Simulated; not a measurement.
# Ba2B2O6Mg, r2SCAN: a self-consistent calculation at fixed positions

Program: an electronic-structure code (development build), plane waves with its own PAW datasets. The cell matches entry 1510685 of the Crystallography Open Database, at 0.995 times its volume per atom.

## Input

Lengths are in Å, energies in eV and positions fractional. Keys for the starting density, mixing and convergence are left out.

```yaml
crystal:
  lattice:
    - [2.666721, 4.618892, 0.0]
    - [-2.666721, 4.618892, 0.0]
    - [0.0, -3.079262, 5.496819]
  atoms:
    - { symbol: Ba, position: [0.22414, 0.22414, 0.67242] }
    - { symbol: Ba, position: [0.77586, 0.77586, 0.32758] }
    - { symbol: B, position: [0.4099, 0.4099, 0.2297] }
    - { symbol: B, position: [0.5901, 0.5901, 0.7703] }
    - { symbol: O, position: [0.2606, 0.7083, 0.2295] }
    - { symbol: O, position: [0.2606, 0.2606, 0.2295] }
    - { symbol: O, position: [0.7083, 0.2606, 0.2295] }
    - { symbol: O, position: [0.7394, 0.2917, 0.7705] }
    - { symbol: O, position: [0.2917, 0.7394, 0.7705] }
    - { symbol: O, position: [0.7394, 0.7394, 0.7705] }
    - { symbol: Mg, position: [0.0, 0.0, 0.0] }
kpoints:
  mp_grid: { grid: [4, 4, 4], shift: [0.0, 0.0, 0.5] }
magnetization:
  spin_polarized: false
scf:
  occupations: { method: fermi_dirac }
  lower_state_search: "off"
hamiltonian:
  pseudopotentials: { kind: paw }
  xc: r2scan
basis:
  ecutwfc: 500
```

## Result

- Free energy: -17597.4846 eV per cell, -1599.7713 eV per atom (its zero depends on the PAW datasets)
- Energy extrapolated to zero smearing: -17597.4846 eV per cell
- Valence electrons: 72
- k-points at the start of the run: 10
- Spin: not polarised

Electrons near each atom are the smooth valence density's integral over a sphere (radii in Å: Ba 1.40, B 1.15, O 0.95, Mg 1.40). The spheres may overlap, only waves up to 11 Å⁻¹ are summed, and the values aren't ionic charges.

| Atom | Electrons |
|---|---|
| Ba 1 | 7.41 |
| Ba 2 | 7.41 |
| B 3 | 5.37 |
| B 4 | 5.37 |
| O 5 | 5.91 |
| O 6 | 5.91 |
| O 7 | 5.91 |
| O 8 | 5.91 |
| O 9 | 5.91 |
| O 10 | 5.91 |
| Mg 11 | 9.43 |

Long-wave Fourier components of the smooth valence density, as the integral over the cell of the density times exp(-iG·r), in electrons:

| h k l | d, Å | Re | Im |
|---|---|---|---|
| 0 0 1 | 5.497 | 7.08 | 0.00 |
| 1 1 -1 | 4.448 | 2.72 | 0.00 |
| 0 1 0 | 4.448 | 2.72 | 0.00 |
| 1 0 0 | 4.448 | 2.72 | 0.00 |
| 1 1 0 | 4.030 | 9.57 | 0.00 |
| 0 1 -1 | 4.030 | 9.57 | 0.00 |
| 1 0 -1 | 4.030 | 9.57 | 0.00 |
| 0 1 1 | 3.076 | 1.40 | 0.00 |
| 1 0 1 | 3.076 | 1.40 | 0.00 |
| 1 1 -2 | 3.076 | 1.40 | 0.00 |
| 0 0 2 | 2.748 | -23.5 | 0.00 |
| 1 1 1 | 2.684 | 18.0 | 0.00 |
| 0 1 -2 | 2.684 | 18.0 | 0.00 |
| 1 0 -2 | 2.684 | 18.0 | 0.00 |

This state isn't known to be the ground state.
